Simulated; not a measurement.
# Sb2F8Au2, r2SCAN with spin-orbit coupling: a self-consistent calculation at fixed positions

Program: an electronic-structure code (development build), plane waves with its own PAW datasets. The cell is a known structure type with other elements put in, then strained and with its atoms displaced. It was generated, and needn't be a real material.

## Input

Lengths are in Å, energies in eV and positions fractional. Keys for the starting density, mixing and convergence are left out.

```yaml
crystal:
  lattice:
    - [-0.006204, 5.900989, 0.011286]
    - [5.828211, -0.006204, -0.077497]
    - [2.985303, 2.936573, -5.658653]
  atoms:
    - { symbol: Sb, position: [0.257453, 0.260414, 0.490061] }
    - { symbol: Sb, position: [0.748747, 0.748261, 0.495435] }
    - { symbol: F, position: [0.781551, 0.269652, 0.766485] }
    - { symbol: F, position: [0.268093, 0.445984, 0.767817] }
    - { symbol: F, position: [0.474642, 0.951266, 0.764246] }
    - { symbol: F, position: [0.954364, 0.775107, 0.761846] }
    - { symbol: F, position: [0.719977, 0.55196, 0.231924] }
    - { symbol: F, position: [0.222479, 0.710114, 0.243909] }
    - { symbol: F, position: [0.037487, 0.212947, 0.245721] }
    - { symbol: F, position: [0.540354, 0.046637, 0.243965] }
    - { symbol: Au, position: [0.495333, 0.997985, 0.997603] }
    - { symbol: Au, position: [0.002407, 0.497561, 0.995362] }
kpoints:
  mp_grid: { grid: [4, 4, 3], shift: [0.0, 0.0, 0.5] }
magnetization:
  noncollinear: true
  spin_orbit: true
scf:
  occupations: { method: methfessel_paxton, width: 0.1751 }
hamiltonian:
  pseudopotentials: { kind: paw_fr }
  xc: r2scan
basis:
  ecutwfc: 500
```

## Result

- Free energy: -45719.8708 eV per cell, -3809.9892 eV per atom (its zero depends on the PAW datasets)
- Energy extrapolated to zero smearing: -45719.8731 eV per cell
- Valence electrons: 124
- k-points at the start of the run: 26
- Spin: spinor wavefunctions, with every site's spin moment under 0.01 μB

Electrons near each atom are the smooth valence density's integral over a sphere (radii in Å: Sb 1.40, F 0.96, Au 1.40). The spheres may overlap, only waves up to 11 Å⁻¹ are summed, and the values aren't ionic charges.

| Atom | Electrons |
|---|---|
| Sb 1 | 12.62 |
| Sb 2 | 12.63 |
| F 3 | 6.77 |
| F 4 | 6.77 |
| F 5 | 6.79 |
| F 6 | 6.77 |
| F 7 | 6.73 |
| F 8 | 6.76 |
| F 9 | 6.74 |
| F 10 | 6.71 |
| Au 11 | 18.64 |
| Au 12 | 18.58 |

Long-wave Fourier components of the smooth valence density, as its integral over the cell times exp(-iG·r), in electrons:

| h k l | d, Å | Re | Im |
|---|---|---|---|
| 0 0 1 | 5.624 | 11.6 | -0.47 |
| 1 0 0 | 5.234 | -0.37 | 0.14 |
| 0 1 1 | 5.231 | 0.27 | 0.03 |
| 1 0 1 | 5.217 | -0.60 | 0.43 |
| 0 1 0 | 5.119 | -0.66 | -0.08 |
| 1 -1 0 | 4.150 | -20.5 | 2.06 |
| 1 1 1 | 4.142 | -21.1 | -2.52 |
| 1 -1 -1 | 3.374 | -44.2 | 1.68 |
| 1 1 2 | 3.361 | -44.5 | -3.34 |
| 1 1 0 | 3.310 | -46.0 | 1.13 |
| 1 -1 1 | 3.306 | -45.3 | -1.80 |
| 0 1 2 | 3.192 | 0.39 | 0.23 |
| 1 0 -1 | 3.170 | 1.16 | -0.70 |
| 1 0 2 | 3.159 | 0.72 | -0.57 |

This state isn't known to be the ground state.
